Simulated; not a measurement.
# I4Cu2Hg, a composed functional: a self-consistent calculation at fixed positions

Program: an electronic-structure code (development build), plane waves with its own PAW datasets. The cell is disordered. It was generated, and needn't be a real material.

## Input

Lengths are in Å, energies in eV and positions fractional. Keys for the starting density, mixing and convergence are left out.

```yaml
crystal:
  lattice:
    - [6.385885, 1.668236, -0.508425]
    - [0.556378, 6.188954, -0.324148]
    - [0.483822, -0.866177, 6.570698]
  atoms:
    - { symbol: I, position: [0.910131, 0.349979, 0.818363] }
    - { symbol: I, position: [0.184921, 0.898022, 0.455195] }
    - { symbol: I, position: [0.675938, 0.859885, 0.646319] }
    - { symbol: I, position: [0.032704, 0.428187, 0.31921] }
    - { symbol: Cu, position: [0.587168, 0.822157, 0.129769] }
    - { symbol: Cu, position: [0.123348, 0.784388, 0.919341] }
    - { symbol: Hg, position: [0.541972, 0.354273, 0.457585] }
kpoints:
  mp_grid: { grid: [3, 3, 3], shift: [0.0, 0.0, 0.0] }
magnetization:
  spin_polarized: false
scf:
  occupations: { method: fermi_dirac }
  lower_state_search: "off"
hamiltonian:
  pseudopotentials: { kind: paw }
  xc:
    exchange: { pbe: { weight: 1.0, kappa: 0.651, mu: 0.2226 } }
    correlation: { pbe: { weight: 1.0, beta: 0.089 } }
basis:
  ecutwfc: 420
```

## Result

- Free energy: -57045.7869 eV per cell, -8149.3981 eV per atom (its zero depends on the PAW datasets)
- Energy extrapolated to zero smearing: -57045.6916 eV per cell
- Valence electrons: 126
- k-points at the start of the run: 14
- Spin: not polarised

Electrons near each atom are the smooth valence density's integral over a sphere (radii in Å: I 1.40, Cu 1.40, Hg 1.40). The spheres may overlap, only waves up to 11 Å⁻¹ are summed, and the values aren't ionic charges.

| Atom | Electrons |
|---|---|
| I 1 | 14.94 |
| I 2 | 14.93 |
| I 3 | 14.96 |
| I 4 | 14.98 |
| Cu 5 | 17.83 |
| Cu 6 | 17.81 |
| Hg 7 | 18.41 |

Long-wave Fourier components of the smooth valence density, as the integral over the cell of the density times exp(-iG·r), in electrons:

| h k l | d, Å | Re | Im |
|---|---|---|---|
| 0 0 1 | 6.541 | -13.1 | -1.22 |
| 1 0 0 | 6.222 | 6.67 | 6.03 |
| 0 1 0 | 5.763 | 0.07 | 20.6 |
| 1 1 0 | 5.199 | -2.68 | -10.8 |
| 0 1 -1 | 4.748 | 5.86 | 14.4 |
| 1 0 1 | 4.560 | 4.72 | 12.7 |
| 1 0 -1 | 4.458 | 21.7 | -12.1 |
| 1 1 -1 | 4.370 | -4.20 | -18.0 |
| 0 1 1 | 3.997 | 2.53 | 26.4 |
| 1 1 1 | 3.824 | -10.8 | 4.13 |
| 1 -1 0 | 3.654 | -19.5 | -0.22 |
| 1 -1 1 | 3.370 | -6.57 | 10.8 |
| 0 0 2 | 3.271 | 10.8 | 16.4 |
| 2 1 0 | 3.235 | 13.2 | -38.3 |

This state isn't known to be the ground state.
